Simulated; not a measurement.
# O8Mo2Ga2, PBE: a self-consistent calculation at fixed positions

Program: an electronic-structure code (development build), plane waves with its own PAW datasets. The cell is a known structure type with other elements put in, then strained and with its atoms displaced. It was generated, and needn't be a real material.

## Input

Lengths are in Å, energies in eV and positions fractional. Keys for the starting density, mixing and convergence are left out.

```yaml
crystal:
  lattice:
    - [-0.013239, 3.711691, -0.021689]
    - [6.224195, -1.877944, 0.0731]
    - [1.935055, 0.028904, -6.116645]
  atoms:
    - { symbol: O, position: [0.111022, 0.2711, 0.486035] }
    - { symbol: O, position: [0.846586, 0.724444, 0.511335] }
    - { symbol: O, position: [0.248737, 0.523859, 0.855019] }
    - { symbol: O, position: [0.730757, 0.482161, 0.143068] }
    - { symbol: Mo, position: [0.099389, 0.20343, 0.779426] }
    - { symbol: Mo, position: [0.909785, 0.798587, 0.222031] }
    - { symbol: O, position: [0.359067, 0.723271, 0.204467] }
    - { symbol: O, position: [0.631913, 0.277001, 0.801871] }
    - { symbol: O, position: [0.072147, 0.099456, 0.138131] }
    - { symbol: O, position: [0.98683, 0.887652, 0.861597] }
    - { symbol: Ga, position: [0.207697, 0.39219, 0.181223] }
    - { symbol: Ga, position: [0.801701, 0.602976, 0.808362] }
kpoints:
  mp_grid: { grid: [5, 3, 3], shift: [0.0, 0.5, 0.0] }
magnetization:
  spin_polarized: false
scf:
  occupations: { method: fermi_dirac }
  lower_state_search: "off"
hamiltonian:
  pseudopotentials: { kind: paw }
  xc: pbe
basis:
  ecutwfc: 420
```

## Result

- Free energy: -22018.6143 eV per cell, -1834.8845 eV per atom (its zero depends on the PAW datasets)
- Energy extrapolated to zero smearing: -22018.4977 eV per cell
- Valence electrons: 102
- k-points at the start of the run: 23
- Spin: not polarised

Electrons near each atom are the smooth valence density's integral over a sphere (radii in Å: O 0.95, Mo 1.40, Ga 1.40). The spheres may overlap, only waves up to 11 Å⁻¹ are summed, and the values aren't ionic charges.

| Atom | Electrons |
|---|---|
| O 1 | 5.75 |
| O 2 | 5.80 |
| O 3 | 5.81 |
| O 4 | 5.81 |
| Mo 5 | 13.59 |
| Mo 6 | 13.86 |
| O 7 | 5.82 |
| O 8 | 5.83 |
| O 9 | 5.85 |
| O 10 | 5.78 |
| Ga 11 | 13.17 |
| Ga 12 | 13.33 |

Long-wave Fourier components of the smooth valence density, as its integral over the cell times exp(-iG·r), in electrons:

| h k l | d, Å | Re | Im |
|---|---|---|---|
| 0 0 1 | 6.135 | 19.5 | 0.20 |
| 0 1 0 | 5.947 | -17.1 | 0.24 |
| 0 1 1 | 5.075 | 5.33 | -1.17 |
| 0 1 -1 | 3.757 | -14.0 | 0.28 |
| 1 -1 0 | 3.553 | 28.5 | -2.16 |
| 1 0 0 | 3.533 | 28.8 | -1.66 |
| 1 0 1 | 3.200 | -7.47 | -1.65 |
| 1 -1 -1 | 3.182 | -6.67 | -0.44 |
| 0 1 2 | 3.123 | 3.70 | -0.39 |
| 0 0 2 | 3.068 | -29.0 | -0.24 |
| 0 2 1 | 3.048 | 29.5 | 0.79 |
| 1 -1 1 | 2.978 | 10.9 | -3.03 |
| 0 2 0 | 2.973 | -14.2 | -0.05 |
| 1 0 -1 | 2.940 | 10.8 | -3.18 |

This state isn't known to be the ground state.
